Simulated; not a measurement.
# Ge2Lu2Ag2, a composed functional: a self-consistent calculation at fixed positions

Program: an electronic-structure code (development build), plane waves with its own PAW datasets. The cell is a known structure type with other elements put in, then strained and with its atoms displaced. It was generated, and needn't be a real material.

## Input

Lengths are in Å, energies in eV and positions fractional. Keys for the starting density, mixing and convergence are left out.

```yaml
crystal:
  lattice:
    - [4.322894, 0.04961, 0.058587]
    - [-2.118484, 3.902765, 0.03746]
    - [0.091413, 0.120268, 6.732843]
  atoms:
    - { symbol: Ge, position: [0.308336, 0.625693, 0.255336] }
    - { symbol: Ge, position: [0.685515, 0.259597, 0.767924] }
    - { symbol: Lu, position: [0.946951, 0.045825, 0.999154] }
    - { symbol: Lu, position: [0.017583, 0.00367, 0.492021] }
    - { symbol: Ag, position: [0.254391, 0.626993, 0.695737] }
    - { symbol: Ag, position: [0.698267, 0.368994, 0.188864] }
kpoints:
  mp_grid: { grid: [5, 5, 3], shift: [0.0, 0.5, 0.0] }
magnetization:
  spin_polarized: false
scf:
  occupations: { method: fermi_dirac }
  lower_state_search: "off"
hamiltonian:
  pseudopotentials: { kind: paw }
  xc: { exchange: rpw86, correlation: lda }
basis:
  ecutwfc: 420
```

## Result

- Free energy: -53873.2430 eV per cell, -8978.8738 eV per atom (its zero depends on the PAW datasets)
- Energy extrapolated to zero smearing: -53873.2198 eV per cell
- Valence electrons: 116
- k-points at the start of the run: 38
- Spin: not polarised

Electrons near each atom are the smooth valence density's integral over a sphere (radii in Å: Ge 1.40, Lu 1.40, Ag 1.40). The spheres may overlap, only waves up to 11 Å⁻¹ are summed, and the values aren't ionic charges.

| Atom | Electrons |
|---|---|
| Ge 1 | 13.32 |
| Ge 2 | 13.54 |
| Lu 3 | 23.23 |
| Lu 4 | 22.96 |
| Ag 5 | 18.49 |
| Ag 6 | 18.49 |

Long-wave Fourier components of the smooth valence density, as the integral over the cell of the density times exp(-iG·r), in electrons:

| h k l | d, Å | Re | Im |
|---|---|---|---|
| 0 0 1 | 6.728 | 1.76 | -0.82 |
| 0 1 0 | 3.925 | 9.53 | -9.58 |
| 1 0 0 | 3.821 | 24.3 | 3.31 |
| 1 -1 0 | 3.751 | 3.48 | 12.3 |
| 0 1 1 | 3.442 | -1.56 | -7.87 |
| 1 0 1 | 3.381 | 2.82 | 21.5 |
| 0 0 2 | 3.364 | -4.42 | -13.1 |
| 0 1 -1 | 3.341 | -0.04 | -18.7 |
| 1 -1 1 | 3.286 | -9.75 | -4.97 |
| 1 -1 -1 | 3.267 | 2.76 | 12.2 |
| 1 0 -1 | 3.266 | -7.98 | 16.1 |
| 0 1 2 | 2.599 | 50.0 | 8.67 |
| 1 0 2 | 2.577 | 38.6 | 8.11 |
| 1 -1 2 | 2.513 | 46.9 | 12.2 |

This state isn't known to be the ground state.
